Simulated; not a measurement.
# Cl2, PBE: a self-consistent calculation at fixed positions

Program: an electronic-structure code (development build), plane waves with its own PAW datasets. The system is an isolated atom, molecule or cluster in a periodic box.

## Input

Lengths are in Å, energies in eV and positions fractional. Keys for the starting density, mixing and convergence are left out.

```yaml
crystal:
  lattice:
    - [5.311749, 0.0, 0.0]
    - [0.0, 11.274833, 0.0]
    - [0.0, 0.0, 10.637201]
  atoms:
    - { symbol: Cl, position: [0.076754, 0.646606, 0.001792] }
    - { symbol: Cl, position: [0.082539, 0.823951, 0.877837] }
kpoints:
  mp_grid: { grid: [1, 1, 1], shift: [0.0, 0.0, 0.0] }
magnetization:
  spin_polarized: false
scf:
  occupations: { method: fermi_dirac }
  lower_state_search: "off"
hamiltonian:
  pseudopotentials: { kind: paw }
  xc: pbe
basis:
  ecutwfc: 420
```

## Result

- Free energy: -2157.9415 eV per cell, -1078.9707 eV per atom (its zero depends on the PAW datasets)
- Energy extrapolated to zero smearing: -2157.9359 eV per cell
- Valence electrons: 14
- k-points at the start of the run: 1
- Spin: not polarised

Electrons near each atom are the smooth valence density's integral over a sphere (radii in Å: Cl 1.28). The spheres may overlap, only waves up to 11 Å⁻¹ are summed, and the values aren't ionic charges.

| Atom | Electrons |
|---|---|
| Cl 1 | 5.91 |
| Cl 2 | 5.91 |

Long-wave Fourier components of the smooth valence density, as its integral over the cell times exp(-iG·r), in electrons:

| h k l | d, Å | Re | Im |
|---|---|---|---|
| 0 1 0 | 11.275 | -1.05 | 11.3 |
| 0 0 1 | 10.637 | 11.3 | 4.51 |
| 0 1 1 | 7.737 | -5.56 | 10.9 |
| 0 1 -1 | 7.737 | 2.09 | 7.13 |
| 0 2 0 | 5.637 | -5.02 | -0.94 |
| 0 0 2 | 5.319 | 5.75 | 5.42 |
| 1 0 0 | 5.312 | 9.61 | -5.25 |
| 0 2 1 | 4.981 | -6.77 | -4.28 |
| 0 2 -1 | 4.981 | -0.78 | 0.15 |
| 0 1 2 | 4.810 | -7.58 | 6.68 |
| 0 1 -2 | 4.810 | 1.57 | 2.00 |
| 1 1 0 | 4.805 | 3.48 | 8.06 |
| 1 -1 0 | 4.805 | -5.01 | -7.44 |
| 1 0 1 | 4.752 | 9.56 | -1.18 |

This state isn't known to be the ground state.
